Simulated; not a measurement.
# As6CuCs2, PBE: a self-consistent calculation at fixed positions

Program: an electronic-structure code (development build), plane waves with its own PAW datasets. The cell is a known structure type with other elements put in, at an estimated volume. It was generated, and needn't be a real material.

## Input

Lengths are in Å, energies in eV and positions fractional. Keys for the starting density, mixing and convergence are left out.

```yaml
crystal:
  lattice:
    - [0.0, 5.028026, 5.028026]
    - [5.028026, 0.0, 5.028026]
    - [5.028026, 5.028026, 0.0]
  atoms:
    - { symbol: As, position: [0.79, 0.21, 0.21] }
    - { symbol: As, position: [0.21, 0.79, 0.21] }
    - { symbol: As, position: [0.21, 0.79, 0.79] }
    - { symbol: As, position: [0.79, 0.21, 0.79] }
    - { symbol: As, position: [0.21, 0.21, 0.79] }
    - { symbol: As, position: [0.79, 0.79, 0.21] }
    - { symbol: Cu, position: [0.0, 0.0, 0.0] }
    - { symbol: Cs, position: [0.25, 0.25, 0.25] }
    - { symbol: Cs, position: [0.75, 0.75, 0.75] }
kpoints:
  mp_grid: { grid: [3, 3, 3], shift: [0.0, 0.0, 0.0] }
magnetization:
  spin_polarized: false
scf:
  occupations: { method: cold, width: 0.2945 }
  lower_state_search: "off"
hamiltonian:
  pseudopotentials: { kind: paw }
  xc: pbe
basis:
  ecutwfc: 420
```

## Result

- Free energy: -47097.8448 eV per cell, -5233.0939 eV per atom (its zero depends on the PAW datasets)
- Energy extrapolated to zero smearing: -47097.8281 eV per cell
- Valence electrons: 127
- k-points at the start of the run: 4
- Spin: not polarised

Electrons near each atom are the smooth valence density's integral over a sphere (radii in Å: As 1.40, Cu 1.40, Cs 1.40). The spheres may overlap, only waves up to 11 Å⁻¹ are summed, and the values aren't ionic charges.

| Atom | Electrons |
|---|---|
| As 1 | 14.01 |
| As 2 | 14.01 |
| As 3 | 14.01 |
| As 4 | 14.01 |
| As 5 | 14.01 |
| As 6 | 14.01 |
| Cu 7 | 20.60 |
| Cs 8 | 6.71 |
| Cs 9 | 6.71 |

Long-wave Fourier components of the smooth valence density, as its integral over the cell times exp(-iG·r), in electrons:

| h k l | d, Å | Re | Im |
|---|---|---|---|
| 0 0 1 | 5.806 | 37.3 | 0.00 |
| 0 1 0 | 5.806 | 37.3 | 0.00 |
| 1 0 0 | 5.806 | 37.3 | 0.00 |
| 1 1 1 | 5.806 | 37.3 | 0.00 |
| 0 1 1 | 5.028 | 33.9 | 0.00 |
| 1 0 1 | 5.028 | 33.9 | 0.00 |
| 1 1 0 | 5.028 | 33.9 | 0.00 |
| 0 1 -1 | 3.555 | 6.78 | 0.00 |
| 1 0 -1 | 3.555 | 6.78 | 0.00 |
| 1 1 2 | 3.555 | 6.78 | 0.00 |
| 1 -1 0 | 3.555 | 6.78 | 0.00 |
| 1 2 1 | 3.555 | 6.78 | 0.00 |
| 2 1 1 | 3.555 | 6.78 | 0.00 |
| 0 1 2 | 3.032 | 10.7 | 0.00 |

This state isn't known to be the ground state.
